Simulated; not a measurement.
# TiCo, PBE: a self-consistent calculation at fixed positions

Program: an electronic-structure code (development build), plane waves with its own PAW datasets. The cell is a known structure type with other elements put in, at an estimated volume. It was generated, and needn't be a real material.

## Input

Lengths are in Å, energies in eV and positions fractional. Keys for the starting density, mixing and convergence are left out.

```yaml
crystal:
  lattice:
    - [2.917891, 0.0, 0.0]
    - [0.0, 2.917891, 0.0]
    - [0.0, 0.0, 2.917891]
  atoms:
    - { symbol: Ti, position: [0.5, 0.5, 0.5] }
    - { symbol: Co, position: [0.0, 0.0, 0.0] }
kpoints:
  mp_grid: { grid: [6, 6, 6], shift: [0.0, 0.0, 0.0] }
magnetization:
  spin_polarized: false
scf:
  occupations: { method: fermi_dirac, width: 0.1229 }
  lower_state_search: "off"
hamiltonian:
  pseudopotentials: { kind: paw }
  xc: pbe
basis:
  ecutwfc: 420
```

## Result

- Free energy: -7626.6085 eV per cell, -3813.3043 eV per atom (its zero depends on the PAW datasets)
- Energy extrapolated to zero smearing: -7626.5544 eV per cell
- Valence electrons: 29
- k-points at the start of the run: 20
- Spin: not polarised

Electrons near each atom are the smooth valence density's integral over a sphere (radii in Å: Ti 1.40, Co 1.39). The spheres may overlap, only waves up to 11 Å⁻¹ are summed, and the values aren't ionic charges.

| Atom | Electrons |
|---|---|
| Ti 1 | 11.45 |
| Co 2 | 17.12 |

Long-wave Fourier components of the smooth valence density, as its integral over the cell times exp(-iG·r), in electrons:

| h k l | d, Å | Re | Im |
|---|---|---|---|
| 0 0 1 | 2.918 | 5.31 | 0.00 |
| 0 1 0 | 2.918 | 5.31 | 0.00 |
| 1 0 0 | 2.918 | 5.31 | 0.00 |
| 0 1 1 | 2.063 | 14.8 | 0.00 |
| 0 1 -1 | 2.063 | 14.8 | 0.00 |
| 1 0 1 | 2.063 | 14.8 | 0.00 |
| 1 0 -1 | 2.063 | 14.8 | 0.00 |
| 1 1 0 | 2.063 | 14.8 | 0.00 |
| 1 -1 0 | 2.063 | 14.8 | 0.00 |
| 1 1 1 | 1.685 | 4.29 | 0.00 |
| 1 1 -1 | 1.685 | 4.29 | 0.00 |
| 1 -1 1 | 1.685 | 4.29 | 0.00 |
| 1 -1 -1 | 1.685 | 4.29 | 0.00 |
| 0 0 2 | 1.459 | 9.61 | 0.00 |

This state isn't known to be the ground state.
